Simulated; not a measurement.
# PtNb, PBE: a self-consistent calculation at fixed positions

Program: an electronic-structure code (development build), plane waves with its own PAW datasets. The cell is a known structure type with other elements put in, at an estimated volume. It was generated, and needn't be a real material.

## Input

Lengths are in Å, energies in eV and positions fractional. Keys for the starting density, mixing and convergence are left out.

```yaml
crystal:
  lattice:
    - [0.0, 2.342962, 2.342962]
    - [2.342962, 0.0, 2.342962]
    - [2.342962, 2.342962, 0.0]
  atoms:
    - { symbol: Pt, position: [0.0, 0.0, 0.0] }
    - { symbol: Nb, position: [0.5, 0.5, 0.5] }
kpoints:
  mp_grid: { grid: [7, 7, 7], shift: [0.0, 0.0, 0.0] }
magnetization:
  spin_polarized: false
scf:
  occupations: { method: fermi_dirac }
  lower_state_search: "off"
hamiltonian:
  pseudopotentials: { kind: paw }
  xc: pbe
basis:
  ecutwfc: 420
```

## Result

- Free energy: -17070.8109 eV per cell, -8535.4054 eV per atom (its zero depends on the PAW datasets)
- Energy extrapolated to zero smearing: -17070.7934 eV per cell
- Valence electrons: 31
- k-points at the start of the run: 20
- Spin: not polarised

Electrons near each atom are the smooth valence density's integral over a sphere (radii in Å: Pt 1.40, Nb 1.40). The spheres may overlap, only waves up to 11 Å⁻¹ are summed, and the values aren't ionic charges.

| Atom | Electrons |
|---|---|
| Pt 1 | 18.35 |
| Nb 2 | 12.84 |

Long-wave Fourier components of the smooth valence density, as the integral over the cell of the density times exp(-iG·r), in electrons:

| h k l | d, Å | Re | Im |
|---|---|---|---|
| 0 0 1 | 2.705 | 3.71 | 0.00 |
| 0 1 0 | 2.705 | 3.71 | 0.00 |
| 1 0 0 | 2.705 | 3.71 | 0.00 |
| 1 1 1 | 2.705 | 3.71 | 0.00 |
| 0 1 1 | 2.343 | 13.1 | 0.00 |
| 1 0 1 | 2.343 | 13.1 | 0.00 |
| 1 1 0 | 2.343 | 13.1 | 0.00 |
| 0 1 -1 | 1.657 | 6.72 | 0.00 |
| 1 0 -1 | 1.657 | 6.72 | 0.00 |
| 1 1 2 | 1.657 | 6.72 | 0.00 |
| 1 2 1 | 1.657 | 6.72 | 0.00 |
| 1 -1 0 | 1.657 | 6.72 | 0.00 |
| 2 1 1 | 1.657 | 6.72 | 0.00 |
| 0 1 2 | 1.413 | 1.31 | 0.00 |

This state isn't known to be the ground state.
